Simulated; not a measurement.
# Ru8Al7, r2SCAN: a self-consistent calculation at fixed positions

Program: an electronic-structure code (development build), plane waves with its own PAW datasets. The system is an isolated atom, molecule or cluster in a periodic box.

## Input

Lengths are in Å, energies in eV and positions fractional. Keys for the starting density, mixing and convergence are left out.

```yaml
crystal:
  lattice:
    - [13.796576, 0.0, 0.0]
    - [0.0, 13.103568, 0.0]
    - [0.0, 0.0, 13.112085]
  atoms:
    - { symbol: Ru, position: [0.540444483, 0.5005549, 0.497301118] }
    - { symbol: Al, position: [0.372872415, 0.431234037, 0.451449398] }
    - { symbol: Al, position: [0.453937846, 0.444437807, 0.660225815] }
    - { symbol: Al, position: [0.522373271, 0.646440675, 0.614515732] }
    - { symbol: Al, position: [0.553650566, 0.347636892, 0.380834019] }
    - { symbol: Ru, position: [0.36151026, 0.58464871, 0.573316122] }
    - { symbol: Ru, position: [0.720279463, 0.415827004, 0.418050418] }
    - { symbol: Ru, position: [0.46905807, 0.294514118, 0.543362516] }
    - { symbol: Ru, position: [0.457613987, 0.49006954, 0.294322816] }
    - { symbol: Al, position: [0.707960605, 0.566919546, 0.542234488] }
    - { symbol: Ru, position: [0.279720537, 0.575766065, 0.375303534] }
    - { symbol: Ru, position: [0.615671607, 0.508787521, 0.705677184] }
    - { symbol: Al, position: [0.625336975, 0.553027872, 0.337521685] }
    - { symbol: Ru, position: [0.612213667, 0.705485882, 0.456149328] }
    - { symbol: Al, position: [0.637905094, 0.358539264, 0.583215928] }
kpoints:
  mp_grid: { grid: [1, 1, 1], shift: [0.0, 0.0, 0.0] }
magnetization:
  spin_polarized: false
scf:
  occupations: { method: fermi_dirac }
  lower_state_search: "off"
hamiltonian:
  pseudopotentials: { kind: paw }
  xc: r2scan
total_charge: 1
basis:
  ecutwfc: 500
```

## Result

- Free energy: -50881.1021 eV per cell, -3392.0735 eV per atom (its zero depends on the PAW datasets)
- Energy extrapolated to zero smearing: -50880.7077 eV per cell
- Valence electrons: 148
- k-points at the start of the run: 1
- Spin: not polarised

Electrons near each atom are the smooth valence density's integral over a sphere (radii in Å: Ru 1.40, Al 1.40). The spheres may overlap, only waves up to 11 Å⁻¹ are summed, and the values aren't ionic charges.

| Atom | Electrons |
|---|---|
| Ru 1 | 15.40 |
| Al 2 | 2.33 |
| Al 3 | 2.27 |
| Al 4 | 2.32 |
| Al 5 | 2.22 |
| Ru 6 | 14.97 |
| Ru 7 | 15.09 |
| Ru 8 | 15.10 |
| Ru 9 | 14.94 |
| Al 10 | 2.15 |
| Ru 11 | 14.71 |
| Ru 12 | 15.07 |
| Al 13 | 2.26 |
| Ru 14 | 14.94 |
| Al 15 | 2.16 |

Long-wave Fourier components of the smooth valence density, as its integral over the cell times exp(-iG·r), in electrons:

| h k l | d, Å | Re | Im |
|---|---|---|---|
| 1 0 0 | 13.797 | -99.0 | 10.6 |
| 0 0 1 | 13.112 | -107 | -10.8 |
| 0 1 0 | 13.104 | -111 | 4.79 |
| 1 0 1 | 9.504 | 62.5 | -7.25 |
| 1 0 -1 | 9.504 | 77.8 | -8.61 |
| 1 1 0 | 9.501 | 77.9 | -4.49 |
| 1 -1 0 | 9.501 | 65.2 | -5.49 |
| 0 1 1 | 9.269 | 77.6 | 6.22 |
| 0 1 -1 | 9.269 | 71.8 | -13.0 |
| 1 1 1 | 7.694 | -42.3 | -3.29 |
| 1 1 -1 | 7.694 | -58.1 | 7.80 |
| 1 -1 1 | 7.694 | -29.9 | 5.39 |
| 1 -1 -1 | 7.694 | -54.7 | 1.07 |
| 2 0 0 | 6.898 | 16.9 | -12.7 |

This state isn't known to be the ground state.
